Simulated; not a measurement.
# Au2ZrIn, LDA: a self-consistent calculation at fixed positions

Program: an electronic-structure code (development build), plane waves with its own PAW datasets. The cell is a known structure type with other elements put in, at an estimated volume, with no exact symmetry. It was generated, and needn't be a real material.

## Input

Lengths are in Å, energies in eV and positions fractional. Keys for the starting density, mixing and convergence are left out.

```yaml
crystal:
  lattice:
    - [0.0027702, 3.27185494, 3.27260479]
    - [3.27383409, 0.0012293, 3.27414569]
    - [3.27423514, 3.27379589, 0.00082925]
  atoms:
    - { symbol: Au, position: [0.289616, 0.248855, 0.230261] }
    - { symbol: Au, position: [0.737187, 0.781611, 0.75163] }
    - { symbol: Zr, position: [0.9759, 0.00753, 0.021309] }
    - { symbol: In, position: [0.514566, 0.503036, 0.438925] }
kpoints:
  mp_grid: { grid: [5, 5, 5], shift: [0.0, 0.0, 0.0] }
magnetization:
  spin_polarized: false
scf:
  occupations: { method: cold, width: 0.0408 }
  lower_state_search: "off"
hamiltonian:
  pseudopotentials: { kind: paw }
  xc: lda
basis:
  ecutwfc: 420
```

## Result

- Free energy: -35265.9261 eV per cell, -8816.4815 eV per atom (its zero depends on the PAW datasets)
- Energy extrapolated to zero smearing: -35265.9261 eV per cell
- Valence electrons: 63
- k-points at the start of the run: 63
- Spin: not polarised

Electrons near each atom are the smooth valence density's integral over a sphere (radii in Å: Au 1.40, Zr 1.40, In 1.40). The spheres may overlap, only waves up to 11 Å⁻¹ are summed, and the values aren't ionic charges.

| Atom | Electrons |
|---|---|
| Au 1 | 18.15 |
| Au 2 | 18.14 |
| Zr 3 | 10.20 |
| In 4 | 11.80 |

Long-wave Fourier components of the smooth valence density, as its integral over the cell times exp(-iG·r), in electrons:

| h k l | d, Å | Re | Im |
|---|---|---|---|
| 1 1 1 | 3.781 | -1.37 | -2.64 |
| 0 0 1 | 3.780 | 0.88 | -4.29 |
| 0 1 0 | 3.779 | 1.27 | -0.45 |
| 1 0 0 | 3.776 | -6.13 | 2.35 |
| 1 1 0 | 3.273 | -10.2 | 4.32 |
| 0 1 1 | 3.273 | -10.8 | 2.67 |
| 1 0 1 | 3.272 | -10.8 | 3.15 |
| 1 1 2 | 2.315 | 26.0 | 1.66 |
| 1 2 1 | 2.315 | 26.6 | -2.67 |
| 0 1 -1 | 2.314 | 26.7 | -4.56 |
| 2 1 1 | 2.314 | 26.6 | -2.06 |
| 1 0 -1 | 2.313 | 25.8 | -3.89 |
| 1 -1 0 | 2.313 | 26.6 | 0.57 |
| 1 2 2 | 1.974 | 1.69 | -3.80 |

This state isn't known to be the ground state.
